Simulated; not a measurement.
# Ba2O6NH3, PBE: a self-consistent calculation at fixed positions

Program: an electronic-structure code (development build), plane waves with its own PAW datasets. The cell is strained, with displaced atoms. It was generated, and needn't be a real material.

## Input

Lengths are in Å, energies in eV and positions fractional. Keys for the starting density, mixing and convergence are left out.

```yaml
crystal:
  lattice:
    - [3.448938, 5.729069, 0.045786]
    - [-3.601597, 5.817207, -0.144223]
    - [0.104615, -0.031291, 3.685854]
  atoms:
    - { symbol: Ba, position: [0.33851, 0.332364, 0.016008] }
    - { symbol: Ba, position: [0.659304, 0.667936, 0.997714] }
    - { symbol: O, position: [0.171018, 0.995095, 0.991408] }
    - { symbol: O, position: [0.997717, 0.822736, 0.003245] }
    - { symbol: O, position: [0.823201, 0.185873, 0.016811] }
    - { symbol: "N", position: [0.015749, 0.982447, 0.99965] }
    - { symbol: O, position: [0.437117, 0.556282, 0.521292] }
    - { symbol: O, position: [0.545777, 0.998659, 0.506613] }
    - { symbol: O, position: [0.010579, 0.448874, 0.513289] }
    - { symbol: H, position: [0.308519, 0.688341, 0.498202] }
    - { symbol: H, position: [0.689343, 0.005384, 0.500326] }
    - { symbol: H, position: [0.002651, 0.320232, 0.481589] }
kpoints:
  mp_grid: { grid: [3, 3, 5], shift: [0.5, 0.5, 0.5] }
magnetization:
  spin_polarized: false
scf:
  occupations: { method: fermi_dirac }
  lower_state_search: "off"
hamiltonian:
  pseudopotentials: { kind: paw }
  xc: pbe
basis:
  ecutwfc: 420
```

## Result

- Free energy: -15736.8567 eV per cell, -1311.4047 eV per atom (its zero depends on the PAW datasets)
- Energy extrapolated to zero smearing: -15736.8567 eV per cell
- Valence electrons: 64
- k-points at the start of the run: 23
- Spin: not polarised

Electrons near each atom are the smooth valence density's integral over a sphere (radii in Å: Ba 1.40, O 0.95, N 1.02, H 0.66). The spheres may overlap, only waves up to 11 Å⁻¹ are summed, and the values aren't ionic charges.

| Atom | Electrons |
|---|---|
| Ba 1 | 7.42 |
| Ba 2 | 7.41 |
| O 3 | 6.45 |
| O 4 | 6.24 |
| O 5 | 5.76 |
| N 6 | 7.55 |
| O 7 | 5.89 |
| O 8 | 5.82 |
| O 9 | 5.89 |
| H 10 | 1.18 |
| H 11 | 1.03 |
| H 12 | 1.24 |

Long-wave Fourier components of the smooth valence density, as its integral over the cell times exp(-iG·r), in electrons:

| h k l | d, Å | Re | Im |
|---|---|---|---|
| 0 1 0 | 6.079 | 2.17 | 0.60 |
| 1 0 0 | 5.945 | 2.23 | -1.15 |
| 1 1 0 | 5.771 | 2.93 | 0.37 |
| 0 0 1 | 3.681 | 10.7 | 0.49 |
| 1 -1 0 | 3.520 | 6.53 | 2.89 |
| 1 2 0 | 3.412 | 6.84 | 2.68 |
| 2 1 0 | 3.341 | 7.29 | -2.79 |
| 0 1 -1 | 3.230 | 12.8 | 0.78 |
| 1 0 1 | 3.185 | 12.4 | 0.17 |
| 1 1 -1 | 3.126 | 12.0 | -0.26 |
| 1 1 1 | 3.081 | 13.2 | -0.56 |
| 1 0 -1 | 3.078 | 11.2 | 1.03 |
| 0 1 1 | 3.074 | 10.9 | -0.33 |
| 0 2 0 | 3.039 | 9.38 | 1.01 |

This state isn't known to be the ground state.
